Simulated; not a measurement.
# Pb2Se2, PBE: a self-consistent calculation at fixed positions

Program: an electronic-structure code (development build), plane waves with its own PAW datasets. The cell is strained, with displaced atoms. It was generated, and needn't be a real material.

## Input

Lengths are in Å, energies in eV and positions fractional. Keys for the starting density, mixing and convergence are left out.

```yaml
crystal:
  lattice:
    - [-2.99756, 6.118816, 3.135967]
    - [3.150382, 0.085181, 3.118427]
    - [3.114882, 3.057728, 0.120681]
  atoms:
    - { symbol: Pb, position: [0.007045, 0.008676, 0.970606] }
    - { symbol: Pb, position: [0.511636, 0.512786, 0.983552] }
    - { symbol: Se, position: [0.280801, 0.765786, 0.482046] }
    - { symbol: Se, position: [0.748383, 0.20662, 0.506079] }
kpoints:
  mp_grid: { grid: [3, 5, 5], shift: [0.5, 0.5, 0.5] }
magnetization:
  spin_polarized: false
scf:
  occupations: { method: fermi_dirac, width: 0.0268 }
  lower_state_search: "off"
hamiltonian:
  pseudopotentials: { kind: paw }
  xc: pbe
basis:
  ecutwfc: 420
```

## Result

- Free energy: -34753.0237 eV per cell, -8688.2559 eV per atom (its zero depends on the PAW datasets)
- Energy extrapolated to zero smearing: -34753.0237 eV per cell
- Valence electrons: 60
- k-points at the start of the run: 38
- Spin: not polarised

Electrons near each atom are the smooth valence density's integral over a sphere (radii in Å: Pb 1.40, Se 1.40). The spheres may overlap, only waves up to 11 Å⁻¹ are summed, and the values aren't ionic charges.

| Atom | Electrons |
|---|---|
| Pb 1 | 11.84 |
| Pb 2 | 11.91 |
| Se 3 | 14.96 |
| Se 4 | 14.98 |

Long-wave Fourier components of the smooth valence density, as its integral over the cell times exp(-iG·r), in electrons:

| h k l | d, Å | Re | Im |
|---|---|---|---|
| 1 0 0 | 7.059 | -3.00 | 0.62 |
| 0 1 1 | 3.785 | -2.81 | 0.62 |
| 0 1 0 | 3.679 | 4.52 | 0.61 |
| 1 1 1 | 3.647 | -6.22 | -0.46 |
| 1 0 1 | 3.628 | 0.55 | 0.93 |
| 2 0 0 | 3.529 | -5.99 | 2.26 |
| 1 -1 0 | 3.513 | -6.28 | 4.37 |
| 0 0 1 | 3.460 | -6.86 | 1.54 |
| 1 -1 -1 | 3.093 | 37.0 | -6.84 |
| 1 1 0 | 3.059 | 36.3 | -1.99 |
| 2 0 1 | 3.035 | 36.6 | -2.80 |
| 2 1 1 | 2.878 | 6.56 | 0.78 |
| 2 -1 0 | 2.792 | 0.34 | 0.13 |
| 1 0 -1 | 2.761 | 3.51 | -0.82 |

This state isn't known to be the ground state.
